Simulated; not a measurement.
# Hg4Ge4Cl4Pd4, a composed functional: a self-consistent calculation at fixed positions

Program: an electronic-structure code (development build), plane waves with its own PAW datasets. The cell is a known structure type with other elements put in, at an estimated volume. It was generated, and needn't be a real material.

## Input

Lengths are in Å, energies in eV and positions fractional. Keys for the starting density, mixing and convergence are left out.

```yaml
crystal:
  lattice:
    - [9.891854, 0.0, 0.0]
    - [0.0, 8.859748, 0.0]
    - [0.0, 0.0, 4.105615]
  atoms:
    - { symbol: Hg, position: [0.25, 0.7172, 0.5] }
    - { symbol: Hg, position: [0.75, 0.2828, 0.5] }
    - { symbol: Ge, position: [0.0072, 0.7238, 0.5] }
    - { symbol: Ge, position: [0.9928, 0.2762, 0.5] }
    - { symbol: Ge, position: [0.5072, 0.2762, 0.5] }
    - { symbol: Ge, position: [0.4928, 0.7238, 0.5] }
    - { symbol: Hg, position: [0.5, 0.5, 0.5] }
    - { symbol: Hg, position: [0.0, 0.5, 0.5] }
    - { symbol: Cl, position: [0.25, 0.0495, 0.0] }
    - { symbol: Cl, position: [0.75, 0.9505, 0.0] }
    - { symbol: Cl, position: [0.25, 0.4743, 0.0] }
    - { symbol: Cl, position: [0.75, 0.5257, 0.0] }
    - { symbol: Pd, position: [0.0825, 0.3032, 0.0] }
    - { symbol: Pd, position: [0.9175, 0.6968, 0.0] }
    - { symbol: Pd, position: [0.5825, 0.6968, 0.0] }
    - { symbol: Pd, position: [0.4175, 0.3032, 0.0] }
kpoints:
  mp_grid: { grid: [2, 2, 5], shift: [0.0, 0.5, 0.5] }
magnetization:
  spin_polarized: false
scf:
  occupations: { method: fermi_dirac }
  lower_state_search: "off"
hamiltonian:
  pseudopotentials: { kind: paw }
  xc: { exchange: { slater: 0.21, b88: 0.79 }, correlation: pbesol }
basis:
  ecutwfc: 420
```

## Result

- Free energy: -104376.8090 eV per cell, -6523.5506 eV per atom (its zero depends on the PAW datasets)
- Energy extrapolated to zero smearing: -104376.6903 eV per cell
- Valence electrons: 236
- k-points at the start of the run: 6
- Spin: not polarised

Electrons near each atom are the smooth valence density's integral over a sphere (radii in Å: Hg 1.40, Ge 1.40, Cl 1.28, Pd 1.40). The spheres may overlap, only waves up to 11 Å⁻¹ are summed, and the values aren't ionic charges.

| Atom | Electrons |
|---|---|
| Hg 1 | 18.76 |
| Hg 2 | 18.76 |
| Ge 3 | 14.36 |
| Ge 4 | 14.36 |
| Ge 5 | 14.36 |
| Ge 6 | 14.36 |
| Hg 7 | 19.66 |
| Hg 8 | 19.66 |
| Cl 9 | 6.06 |
| Cl 10 | 6.06 |
| Cl 11 | 6.45 |
| Cl 12 | 6.45 |
| Pd 13 | 17.64 |
| Pd 14 | 17.64 |
| Pd 15 | 17.64 |
| Pd 16 | 17.64 |

Long-wave Fourier components of the smooth valence density, as its integral over the cell times exp(-iG·r), in electrons:

| h k l | d, Å | Re | Im |
|---|---|---|---|
| 0 1 0 | 8.860 | -76.4 | 0.00 |
| 1 1 0 | 6.600 | 1.21 | 0.00 |
| 1 -1 0 | 6.600 | -1.21 | 0.00 |
| 2 0 0 | 4.946 | 56.4 | 0.00 |
| 0 2 0 | 4.430 | -68.3 | 0.00 |
| 2 1 0 | 4.319 | -41.9 | 0.00 |
| 2 -1 0 | 4.319 | -41.9 | 0.00 |
| 0 0 1 | 4.106 | -30.0 | 0.00 |
| 1 2 0 | 4.043 | 1.62 | 0.00 |
| 1 -2 0 | 4.043 | -1.62 | 0.00 |
| 0 1 1 | 3.725 | 24.1 | 0.00 |
| 0 1 -1 | 3.725 | 24.1 | 0.00 |
| 1 1 1 | 3.486 | -57.1 | 0.00 |
| 1 1 -1 | 3.486 | -57.1 | 0.00 |

This state isn't known to be the ground state.
